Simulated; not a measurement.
# RhNb7O24K8, r2SCAN +U: a self-consistent calculation at fixed positions

Program: an electronic-structure code (development build), plane waves with its own PAW datasets. The cell is a crystal's, with a point defect. It was generated, and needn't be a real material.

## Input

Lengths are in Å, energies in eV and positions fractional. Keys for the starting density, mixing and convergence are left out.

```yaml
crystal:
  lattice:
    - [7.96057924, 0.0, 0.0]
    - [0.0, 7.96057924, 0.0]
    - [0.0, 0.0, 7.96057924]
  atoms:
    - { symbol: Rh, position: [0.0, 0.0, 0.0], spin: 4.0 }
    - { symbol: Nb, position: [0.0, 0.0, 0.5] }
    - { symbol: Nb, position: [0.0, 0.5, 0.0] }
    - { symbol: Nb, position: [0.0, 0.5, 0.5] }
    - { symbol: Nb, position: [0.5, 0.0, 0.0] }
    - { symbol: Nb, position: [0.5, 0.0, 0.5] }
    - { symbol: Nb, position: [0.5, 0.5, 0.0] }
    - { symbol: Nb, position: [0.5, 0.5, 0.5] }
    - { symbol: O, position: [0.257123331, 0.0, 0.0] }
    - { symbol: O, position: [0.25, 0.0, 0.5] }
    - { symbol: O, position: [0.25, 0.5, 0.0] }
    - { symbol: O, position: [0.25, 0.5, 0.5] }
    - { symbol: O, position: [0.742876669, 0.0, 0.0] }
    - { symbol: O, position: [0.75, 0.0, 0.5] }
    - { symbol: O, position: [0.75, 0.5, 0.0] }
    - { symbol: O, position: [0.75, 0.5, 0.5] }
    - { symbol: O, position: [0.0, 0.257123331, 0.0] }
    - { symbol: O, position: [0.0, 0.25, 0.5] }
    - { symbol: O, position: [0.0, 0.742876669, 0.0] }
    - { symbol: O, position: [0.0, 0.75, 0.5] }
    - { symbol: O, position: [0.5, 0.25, 0.0] }
    - { symbol: O, position: [0.5, 0.25, 0.5] }
    - { symbol: O, position: [0.5, 0.75, 0.0] }
    - { symbol: O, position: [0.5, 0.75, 0.5] }
    - { symbol: O, position: [0.0, 0.0, 0.257123331] }
    - { symbol: O, position: [0.0, 0.0, 0.742876669] }
    - { symbol: O, position: [0.0, 0.5, 0.25] }
    - { symbol: O, position: [0.0, 0.5, 0.75] }
    - { symbol: O, position: [0.5, 0.0, 0.25] }
    - { symbol: O, position: [0.5, 0.0, 0.75] }
    - { symbol: O, position: [0.5, 0.5, 0.25] }
    - { symbol: O, position: [0.5, 0.5, 0.75] }
    - { symbol: K, position: [0.25, 0.25, 0.25] }
    - { symbol: K, position: [0.25, 0.25, 0.75] }
    - { symbol: K, position: [0.25, 0.75, 0.25] }
    - { symbol: K, position: [0.25, 0.75, 0.75] }
    - { symbol: K, position: [0.75, 0.25, 0.25] }
    - { symbol: K, position: [0.75, 0.25, 0.75] }
    - { symbol: K, position: [0.75, 0.75, 0.25] }
    - { symbol: K, position: [0.75, 0.75, 0.75] }
kpoints:
  mp_grid: { grid: [3, 3, 3], shift: [0.5, 0.5, 0.5] }
magnetization:
  spin_polarized: true
scf:
  occupations: { method: fermi_dirac, width: 0.0325 }
hamiltonian:
  pseudopotentials: { kind: paw }
  xc: r2scan
  hubbard:
    projectors: all-electron-ortho-atomic
    sites: [{ species: Rh, l: d, u_eff: 5.87 }]
basis:
  ecutwfc: 500
total_charge: -2
```

## Result

- Free energy: -64364.5382 eV per cell, -1609.1135 eV per atom (its zero depends on the PAW datasets)
- Energy extrapolated to zero smearing: -64364.5382 eV per cell
- Valence electrons: 326
- k-points at the start of the run: 14 (the crystal's symmetry wasn't imposed)
- Spin: collinear, with every site's spin moment under 0.01 μB

Electrons near each atom are the smooth valence density's integral over a sphere (radii in Å: Rh 1.40, Nb 1.40, O 0.95, K 1.40). The spheres may overlap, only waves up to 11 Å⁻¹ are summed, and the values aren't ionic charges.

| Atom | Electrons |
|---|---|
| Rh 1 | 16.51 |
| Nb 2 | 12.16 |
| Nb 3 | 12.16 |
| Nb 4 | 11.98 |
| Nb 5 | 12.16 |
| Nb 6 | 11.98 |
| Nb 7 | 11.98 |
| Nb 8 | 11.98 |
| O 9 | 5.76 |
| O 10 | 5.81 |
| O 11 | 5.81 |
| O 12 | 5.81 |
| O 13 | 5.76 |
| O 14 | 5.81 |
| O 15 | 5.81 |
| O 16 | 5.81 |
| O 17 | 5.76 |
| O 18 | 5.81 |
| O 19 | 5.76 |
| O 20 | 5.81 |
| O 21 | 5.81 |
| O 22 | 5.81 |
| O 23 | 5.81 |
| O 24 | 5.81 |
| O 25 | 5.76 |
| O 26 | 5.76 |
| O 27 | 5.81 |
| O 28 | 5.81 |
| O 29 | 5.81 |
| O 30 | 5.81 |
| O 31 | 5.81 |
| O 32 | 5.81 |
| K 33 | 7.95 |
| K 34 | 7.95 |
| K 35 | 7.95 |
| K 36 | 7.95 |
| K 37 | 7.95 |
| K 38 | 7.95 |
| K 39 | 7.95 |
| K 40 | 7.95 |

Eigenvalues of the Hubbard occupation matrices (spin up; spin down):

- Rh 1 4d: 0.37 0.37 0.98 0.98 0.98; 0.37 0.37 0.98 0.98 0.98

Long-wave Fourier components of the smooth valence density, as its integral over the cell times exp(-iG·r), in electrons:

| h k l | d, Å | Re | Im |
|---|---|---|---|
| 0 0 1 | 7.961 | 3.86 | 0.00 |
| 0 1 0 | 7.961 | 3.86 | 0.00 |
| 1 0 0 | 7.961 | 3.86 | 0.00 |
| 0 1 1 | 5.629 | 3.24 | 0.00 |
| 0 1 -1 | 5.629 | 3.24 | 0.00 |
| 1 0 1 | 5.629 | 3.24 | 0.00 |
| 1 0 -1 | 5.629 | 3.24 | 0.00 |
| 1 1 0 | 5.629 | 3.24 | 0.00 |
| 1 -1 0 | 5.629 | 3.24 | 0.00 |
| 1 1 1 | 4.596 | 2.74 | 0.00 |
| 1 1 -1 | 4.596 | 2.74 | 0.00 |
| 1 -1 1 | 4.596 | 2.74 | 0.00 |
| 1 -1 -1 | 4.596 | 2.74 | 0.00 |
| 0 0 2 | 3.980 | 63.2 | 0.00 |

This state isn't known to be the ground state.
